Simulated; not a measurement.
# BrSn2O4YbHo2Ga2Sb4, r2SCAN: a self-consistent calculation at fixed positions

Program: an electronic-structure code (development build), plane waves with its own PAW datasets. The cell is a stack of two films. It was generated, and needn't be a real material.

## Input

Lengths are in Å, energies in eV and positions fractional. Keys for the starting density, mixing and convergence are left out.

```yaml
crystal:
  lattice:
    - [4.149406, 0.00843, 0.104169]
    - [-0.008455, -4.128221, 0.023837]
    - [0.548224, -0.125094, 21.559654]
  atoms:
    - { symbol: Br, position: [0.987962, 0.788039, 0.03191] }
    - { symbol: Sn, position: [0.495168, 0.246849, 0.1268] }
    - { symbol: Sn, position: [0.458857, 0.246813, 0.328738] }
    - { symbol: O, position: [0.982326, 0.219368, 0.166967] }
    - { symbol: O, position: [0.551663, 0.783369, 0.179213] }
    - { symbol: O, position: [0.958189, 0.221867, 0.28211] }
    - { symbol: O, position: [0.453961, 0.769499, 0.297176] }
    - { symbol: Yb, position: [0.987933, 0.752218, 0.235956] }
    - { symbol: Ho, position: [0.249007, 0.640178, 0.453713] }
    - { symbol: Ho, position: [0.274542, 0.146397, 0.766099] }
    - { symbol: Ga, position: [0.429811, 0.877058, 0.613252] }
    - { symbol: Ga, position: [0.084609, 0.34619, 0.626476] }
    - { symbol: Sb, position: [0.747811, 0.647151, 0.725157] }
    - { symbol: Sb, position: [0.802048, 0.144355, 0.500391] }
    - { symbol: Sb, position: [0.248819, 0.578268, 0.920611] }
    - { symbol: Sb, position: [0.738718, 0.110307, 0.911772] }
kpoints:
  mp_grid: { grid: [4, 4, 1], shift: [0.5, 0.0, 0.0] }
magnetization:
  spin_polarized: false
scf:
  occupations: { method: fermi_dirac, width: 0.0376 }
  lower_state_search: standard
hamiltonian:
  pseudopotentials: { kind: paw }
  xc: r2scan
basis:
  ecutwfc: 500
```

## Result

- Free energy: -87187.8496 eV per cell, -5449.2406 eV per atom (its zero depends on the PAW datasets)
- Energy extrapolated to zero smearing: -87187.7013 eV per cell
- Valence electrons: 211
- k-points at the start of the run: 8
- Spin: not polarised

Electrons near each atom are the smooth valence density's integral over a sphere (radii in Å: Br 1.40, Sn 1.40, O 0.95, Yb 1.40, Ho 1.40, Ga 1.40, Sb 1.40). The spheres may overlap, only waves up to 11 Å⁻¹ are summed, and the values aren't ionic charges.

| Atom | Electrons |
|---|---|
| Br 1 | 6.05 |
| Sn 2 | 12.00 |
| Sn 3 | 12.18 |
| O 4 | 5.60 |
| O 5 | 5.62 |
| O 6 | 5.67 |
| O 7 | 5.68 |
| Yb 8 | 22.02 |
| Ho 9 | 18.89 |
| Ho 10 | 18.89 |
| Ga 11 | 11.89 |
| Ga 12 | 11.93 |
| Sb 13 | 13.28 |
| Sb 14 | 13.23 |
| Sb 15 | 13.06 |
| Sb 16 | 13.09 |

Long-wave Fourier components of the smooth valence density, as its integral over the cell times exp(-iG·r), in electrons:

| h k l | d, Å | Re | Im |
|---|---|---|---|
| 0 0 1 | 21.538 | -13.5 | -7.37 |
| 0 0 2 | 10.769 | -27.8 | -2.58 |
| 0 0 3 | 7.179 | -11.6 | 20.6 |
| 0 0 4 | 5.385 | 20.6 | 29.2 |
| 0 0 5 | 4.308 | -21.4 | 3.79 |
| 1 0 0 | 4.145 | 3.78 | -19.2 |
| 0 1 0 | 4.128 | 5.37 | -0.28 |
| 1 0 1 | 4.109 | 8.18 | 4.04 |
| 0 1 1 | 4.063 | 17.9 | -1.54 |
| 0 1 -1 | 4.045 | -10.2 | -6.26 |
| 1 0 -1 | 4.033 | -6.44 | 18.2 |
| 1 0 2 | 3.936 | 4.19 | -5.95 |
| 0 1 2 | 3.870 | -5.99 | -7.84 |
| 0 1 -2 | 3.840 | -8.21 | 2.08 |

This state isn't known to be the ground state.
